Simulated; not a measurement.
# Cl6Sc2, PBE: a self-consistent calculation at fixed positions

Program: an electronic-structure code (development build), plane waves with its own PAW datasets. The cell is strained, with displaced atoms. It was generated, and needn't be a real material.

## Input

Lengths are in Å, energies in eV and positions fractional. Keys for the starting density, mixing and convergence are left out.

```yaml
crystal:
  lattice:
    - [3.349409, 5.627648, 0.064568]
    - [-3.326233, 5.614268, 0.006548]
    - [0.046138, -3.709188, 6.052701]
  atoms:
    - { symbol: Cl, position: [0.091877, 0.409875, 0.250321] }
    - { symbol: Cl, position: [0.785396, 0.059336, 0.211456] }
    - { symbol: Cl, position: [0.388591, 0.748769, 0.248428] }
    - { symbol: Cl, position: [0.907567, 0.586175, 0.722702] }
    - { symbol: Cl, position: [0.244707, 0.929867, 0.748492] }
    - { symbol: Cl, position: [0.569938, 0.245955, 0.746255] }
    - { symbol: Sc, position: [0.371196, 0.312831, 0.99871] }
    - { symbol: Sc, position: [0.683376, 0.633718, 0.99448] }
kpoints:
  mp_grid: { grid: [3, 4, 3], shift: [0.5, 0.5, 0.5] }
magnetization:
  spin_polarized: false
scf:
  occupations: { method: fermi_dirac }
  lower_state_search: "off"
hamiltonian:
  pseudopotentials: { kind: paw }
  xc: pbe
basis:
  ecutwfc: 420
```

## Result

- Free energy: -10763.7489 eV per cell, -1345.4686 eV per atom (its zero depends on the PAW datasets)
- Energy extrapolated to zero smearing: -10763.7489 eV per cell
- Valence electrons: 64
- k-points at the start of the run: 18
- Spin: not polarised

Electrons near each atom are the smooth valence density's integral over a sphere (radii in Å: Cl 1.28, Sc 1.40). The spheres may overlap, only waves up to 11 Å⁻¹ are summed, and the values aren't ionic charges.

| Atom | Electrons |
|---|---|
| Cl 1 | 6.16 |
| Cl 2 | 6.16 |
| Cl 3 | 6.15 |
| Cl 4 | 6.13 |
| Cl 5 | 6.15 |
| Cl 6 | 6.21 |
| Sc 7 | 9.31 |
| Sc 8 | 9.15 |

Long-wave Fourier components of the smooth valence density, as the integral over the cell of the density times exp(-iG·r), in electrons:

| h k l | d, Å | Re | Im |
|---|---|---|---|
| 0 0 1 | 6.075 | 18.3 | 0.52 |
| 1 0 0 | 5.517 | -7.98 | 0.25 |
| 0 1 0 | 5.452 | -8.25 | -1.26 |
| 1 1 -1 | 5.352 | -5.92 | 3.17 |
| 0 1 -1 | 4.870 | -7.41 | -2.28 |
| 1 0 -1 | 4.816 | -8.10 | 4.14 |
| 1 1 0 | 4.811 | -6.30 | 0.36 |
| 1 0 1 | 3.609 | -9.15 | 0.30 |
| 0 1 1 | 3.551 | -5.09 | -1.91 |
| 1 1 -2 | 3.518 | -7.67 | 0.31 |
| 1 -1 0 | 3.337 | 2.67 | -4.66 |
| 2 1 -1 | 3.273 | 0.38 | -1.75 |
| 1 2 -1 | 3.262 | 0.49 | 2.09 |
| 0 1 -2 | 3.088 | -6.63 | -0.49 |

This state isn't known to be the ground state.
